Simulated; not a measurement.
# La2PdO3, HSE06: a self-consistent calculation at fixed positions

Program: an electronic-structure code (development build), plane waves with its own PAW datasets. The cell is a crystal's, with a point defect. It was generated, and needn't be a real material.

## Input

Lengths are in Å, energies in eV and positions fractional. Keys for the starting density, mixing and convergence are left out.

```yaml
crystal:
  lattice:
    - [-0.002038, 4.092993, -0.00617]
    - [4.087914, -0.002038, 0.002211]
    - [2.039497, 2.055079, -6.400133]
  atoms:
    - { symbol: La, position: [0.339377, 0.344382, 0.294557] }
    - { symbol: La, position: [0.645731, 0.65335, 0.704675] }
    - { symbol: Pd, position: [0.996197, 0.996939, 0.002092], spin: 1.0 }
    - { symbol: O, position: [0.995417, 0.498871, 0.011322] }
    - { symbol: O, position: [0.748177, 0.252396, 0.502428] }
    - { symbol: O, position: [0.235168, 0.750725, 0.5004] }
kpoints:
  mp_grid: { grid: [3, 3, 2], shift: [0, 0, 0] }
magnetization:
  spin_polarized: true
scf:
  occupations: { method: fermi_dirac }
hamiltonian:
  pseudopotentials: { kind: paw }
  xc: hse06
basis:
  ecutwfc: 420
```

## Result

The hybrid ran on the mesh above. Its free energy and density were then corrected to a 5×5×3 mesh, by adding the change that a PBE run showed between the two meshes.

- Free energy: -21194.7783 eV per cell, -3532.4631 eV per atom (its zero depends on the PAW datasets)
- Valence electrons: 58
- k-points at the start of the run: 10
- Spin: collinear, with every site's spin moment under 0.01 μB

Electrons near each atom are the smooth valence density's integral over a sphere (radii in Å: La 1.40, Pd 1.40, O 0.95). The spheres may overlap, only waves up to 11 Å⁻¹ are summed, and the values aren't ionic charges.

| Atom | Electrons |
|---|---|
| La 1 | 8.15 |
| La 2 | 8.15 |
| Pd 3 | 17.44 |
| O 4 | 5.68 |
| O 5 | 5.71 |
| O 6 | 5.71 |

Long-wave Fourier components of the smooth valence density, as its integral over the cell times exp(-iG·r), in electrons:

| h k l | d, Å | Re | Im |
|---|---|---|---|
| 0 0 1 | 6.398 | 5.64 | -0.53 |
| 1 0 1 | 3.902 | 11.3 | -0.45 |
| 0 1 0 | 3.895 | 2.17 | 0.17 |
| 1 0 0 | 3.895 | 12.9 | 0.19 |
| 0 1 1 | 3.893 | 1.55 | 0.35 |
| 0 0 2 | 3.199 | 18.9 | -1.19 |
| 1 0 2 | 2.958 | 23.7 | -0.14 |
| 0 1 -1 | 2.953 | 14.6 | 0.05 |
| 0 1 2 | 2.950 | 14.2 | 0.62 |
| 1 0 -1 | 2.949 | 23.0 | 1.18 |
| 1 -1 0 | 2.894 | 5.54 | -0.30 |
| 1 1 1 | 2.891 | 5.49 | 0.62 |
| 1 -1 1 | 2.639 | 12.9 | 0.49 |
| 1 1 2 | 2.636 | 13.5 | 0.75 |

This state isn't known to be the ground state.
